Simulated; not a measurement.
# Ho2Sn6, PBE: a self-consistent calculation at fixed positions

Program: an electronic-structure code (development build), plane waves with its own PAW datasets. The cell matches entry 4343632 of the Crystallography Open Database, at 1.000 times its volume per atom.

## Input

Lengths are in Å, energies in eV and positions fractional. Keys for the starting density, mixing and convergence are left out.

```yaml
crystal:
  lattice:
    - [4.65260084, 0.0, 0.0]
    - [0.0, 9.30520167, 0.0]
    - [0.0, 0.0, 4.65260084]
  atoms:
    - { symbol: Ho, position: [0.0, 0.0, 0.0], spin: 4.0 }
    - { symbol: Ho, position: [0.0, 0.5, 0.0], spin: 4.0 }
    - { symbol: Sn, position: [0.0, 0.25, 0.5], spin: 0.0 }
    - { symbol: Sn, position: [0.0, 0.75, 0.5], spin: 0.0 }
    - { symbol: Sn, position: [0.5, 0.0, 0.5], spin: 0.0 }
    - { symbol: Sn, position: [0.5, 0.5, 0.5], spin: 0.0 }
    - { symbol: Sn, position: [0.5, 0.25, 0.0], spin: 0.0 }
    - { symbol: Sn, position: [0.5, 0.75, 0.0], spin: 0.0 }
kpoints:
  mp_grid: { grid: [4, 2, 4], shift: [0.5, 0.0, 0.5] }
magnetization:
  spin_polarized: true
scf:
  occupations: { method: gaussian, width: 0.2424 }
hamiltonian:
  pseudopotentials: { kind: paw }
  xc: pbe
basis:
  ecutwfc: 420
```

## Result

- Free energy: -58787.6336 eV per cell, -7348.4542 eV per atom (its zero depends on the PAW datasets)
- Energy extrapolated to zero smearing: -58787.4994 eV per cell
- Valence electrons: 126
- k-points at the start of the run: 16 (the crystal's symmetry wasn't imposed)
- Spin: collinear
- Total spin moment of the cell: about 6.9 μB

Electrons near each atom are the smooth valence density's integral over a sphere (radii in Å: Ho 1.40, Sn 1.40). The spheres may overlap, only waves up to 11 Å⁻¹ are summed, and the values aren't ionic charges. The spin moments are the program's own, from other spheres that don't overlap.

| Atom | Electrons | Spin moment, μB |
|---|---|---|
| Ho 1 | 18.92 | 3.46 |
| Ho 2 | 18.92 | 3.46 |
| Sn 3 | 12.24 | -0.01 |
| Sn 4 | 12.24 | -0.01 |
| Sn 5 | 12.25 | 0.00 |
| Sn 6 | 12.25 | 0.00 |
| Sn 7 | 12.24 | -0.01 |
| Sn 8 | 12.24 | -0.01 |

Long-wave Fourier components of the smooth valence density, as its integral over the cell times exp(-iG·r), in electrons:

| h k l | d, Å | Re | Im |
|---|---|---|---|
| 0 0 1 | 4.653 | 12.3 | 0.00 |
| 1 0 0 | 4.653 | 12.3 | 0.00 |
| 0 2 0 | 4.653 | 12.3 | 0.00 |
| 1 0 1 | 3.290 | 11.0 | 0.00 |
| 1 0 -1 | 3.290 | 11.0 | 0.00 |
| 0 2 1 | 3.290 | 11.0 | 0.00 |
| 0 2 -1 | 3.290 | 11.0 | 0.00 |
| 1 2 0 | 3.290 | 11.0 | 0.00 |
| 1 -2 0 | 3.290 | 11.0 | 0.00 |
| 1 2 1 | 2.686 | 68.9 | 0.00 |
| 1 2 -1 | 2.686 | 68.9 | 0.00 |
| 1 -2 1 | 2.686 | 69.0 | 0.00 |
| 1 -2 -1 | 2.686 | 68.9 | 0.00 |
| 0 0 2 | 2.326 | 59.7 | 0.00 |

This state isn't known to be the ground state. An open f shell has many self-consistent states, and a run often ends in a higher one.
